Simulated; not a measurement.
# Y2Ir2In8, PBE: a self-consistent calculation at fixed positions

Program: an electronic-structure code (development build), plane waves with its own PAW datasets. The cell is a known structure type with other elements put in, then strained and with its atoms displaced. It was generated, and needn't be a real material.

## Input

Lengths are in Å, energies in eV and positions fractional. Keys for the starting density, mixing and convergence are left out.

```yaml
crystal:
  lattice:
    - [4.60975, -0.000843, 0.006956]
    - [2.306452, -8.639081, -0.005968]
    - [-0.011139, -0.008091, -7.383573]
  atoms:
    - { symbol: "Y", position: [0.361346, 0.2451, 0.751987] }
    - { symbol: "Y", position: [0.636169, 0.745767, 0.243089] }
    - { symbol: Ir, position: [0.703688, 0.570032, 0.736325] }
    - { symbol: Ir, position: [0.291428, 0.445168, 0.254515] }
    - { symbol: In, position: [0.181791, 0.625211, 0.947683] }
    - { symbol: In, position: [0.834493, 0.361729, 0.441832] }
    - { symbol: In, position: [0.810166, 0.373752, 0.041722] }
    - { symbol: In, position: [0.175652, 0.620443, 0.536196] }
    - { symbol: In, position: [0.568104, 0.862462, 0.756321] }
    - { symbol: In, position: [0.413737, 0.128394, 0.25277] }
    - { symbol: In, position: [0.995866, 0.001566, 0.989998] }
    - { symbol: In, position: [0.005202, 0.999697, 0.49782] }
kpoints:
  mp_grid: { grid: [4, 2, 3], shift: [0.0, 0.5, 0.5] }
magnetization:
  spin_polarized: false
scf:
  occupations: { method: fermi_dirac }
  lower_state_search: "off"
hamiltonian:
  pseudopotentials: { kind: paw }
  xc: pbe
basis:
  ecutwfc: 420
```

## Result

- Free energy: -76354.4605 eV per cell, -6362.8717 eV per atom (its zero depends on the PAW datasets)
- Energy extrapolated to zero smearing: -76354.3746 eV per cell
- Valence electrons: 160
- k-points at the start of the run: 12
- Spin: not polarised

Electrons near each atom are the smooth valence density's integral over a sphere (radii in Å: Y 1.40, Ir 1.40, In 1.40). The spheres may overlap, only waves up to 11 Å⁻¹ are summed, and the values aren't ionic charges.

| Atom | Electrons |
|---|---|
| Y 1 | 8.71 |
| Y 2 | 8.71 |
| Ir 3 | 15.97 |
| Ir 4 | 15.98 |
| In 5 | 11.54 |
| In 6 | 11.55 |
| In 7 | 11.52 |
| In 8 | 11.62 |
| In 9 | 11.54 |
| In 10 | 11.46 |
| In 11 | 11.40 |
| In 12 | 11.40 |

Long-wave Fourier components of the smooth valence density, as its integral over the cell times exp(-iG·r), in electrons:

| h k l | d, Å | Re | Im |
|---|---|---|---|
| 0 1 0 | 8.639 | -22.6 | 0.80 |
| 0 0 1 | 7.383 | -0.97 | -0.27 |
| 0 1 1 | 5.619 | -18.1 | 1.84 |
| 0 1 -1 | 5.607 | 20.6 | -0.88 |
| 1 1 0 | 4.454 | 0.49 | -1.69 |
| 1 0 0 | 4.454 | 2.68 | -1.34 |
| 0 2 0 | 4.319 | 20.3 | -3.01 |
| 1 0 -1 | 3.819 | 10.9 | 1.84 |
| 1 1 -1 | 3.818 | -11.1 | 0.87 |
| 1 1 1 | 3.810 | 12.9 | -0.21 |
| 1 0 1 | 3.808 | -14.0 | 0.48 |
| 0 2 1 | 3.732 | 8.90 | -0.10 |
| 0 2 -1 | 3.725 | -10.1 | 3.06 |
| 0 0 2 | 3.692 | -7.17 | 3.62 |

This state isn't known to be the ground state.
